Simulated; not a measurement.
# HfH2, HSE06: a self-consistent calculation at fixed positions

Program: an electronic-structure code (development build), plane waves with its own PAW datasets. The cell is a known structure type with other elements put in, at an estimated volume. It was generated, and needn't be a real material.

## Input

Lengths are in Å, energies in eV and positions fractional. Keys for the starting density, mixing and convergence are left out.

```yaml
crystal:
  lattice:
    - [0.0, 2.376072, 2.376072]
    - [2.376072, 0.0, 2.376072]
    - [2.376072, 2.376072, 0.0]
  atoms:
    - { symbol: Hf, position: [0.0, 0.0, 0.0] }
    - { symbol: H, position: [0.25, 0.25, 0.25] }
    - { symbol: H, position: [0.75, 0.75, 0.75] }
kpoints:
  mp_grid: { grid: [4, 4, 4], shift: [0, 0, 0] }
magnetization:
  spin_polarized: false
scf:
  occupations: { method: fermi_dirac }
hamiltonian:
  pseudopotentials: { kind: paw }
  xc: hse06
basis:
  ecutwfc: 420
```

## Result

The hybrid ran on the mesh above. Its free energy and density were then corrected to a 7×7×7 mesh, by adding the change that a PBE run showed between the two meshes.

- Free energy: -15754.9328 eV per cell, -5251.6443 eV per atom (its zero depends on the PAW datasets)
- Valence electrons: 28
- k-points at the start of the run: 8
- Spin: not polarised

Electrons near each atom are the smooth valence density's integral over a sphere (radii in Å: Hf 1.40, H 0.66). The spheres may overlap, only waves up to 11 Å⁻¹ are summed, and the values aren't ionic charges.

| Atom | Electrons |
|---|---|
| Hf 1 | 24.05 |
| H 2 | 0.74 |
| H 3 | 0.74 |

Long-wave Fourier components of the smooth valence density, as its integral over the cell times exp(-iG·r), in electrons:

| h k l | d, Å | Re | Im |
|---|---|---|---|
| 0 0 1 | 2.744 | 16.2 | 0.00 |
| 0 1 0 | 2.744 | 16.2 | 0.00 |
| 1 0 0 | 2.744 | 16.2 | 0.00 |
| 1 1 1 | 2.744 | 16.2 | 0.00 |
| 0 1 1 | 2.376 | 13.4 | 0.00 |
| 1 0 1 | 2.376 | 13.4 | 0.00 |
| 1 1 0 | 2.376 | 13.4 | 0.00 |
| 0 1 -1 | 1.680 | 10.3 | 0.00 |
| 1 0 -1 | 1.680 | 10.3 | 0.00 |
| 1 1 2 | 1.680 | 10.3 | 0.00 |
| 1 2 1 | 1.680 | 10.3 | 0.00 |
| 1 -1 0 | 1.680 | 10.3 | 0.00 |
| 2 1 1 | 1.680 | 10.3 | 0.00 |
| 0 1 2 | 1.433 | 7.11 | 0.00 |

This state isn't known to be the ground state.
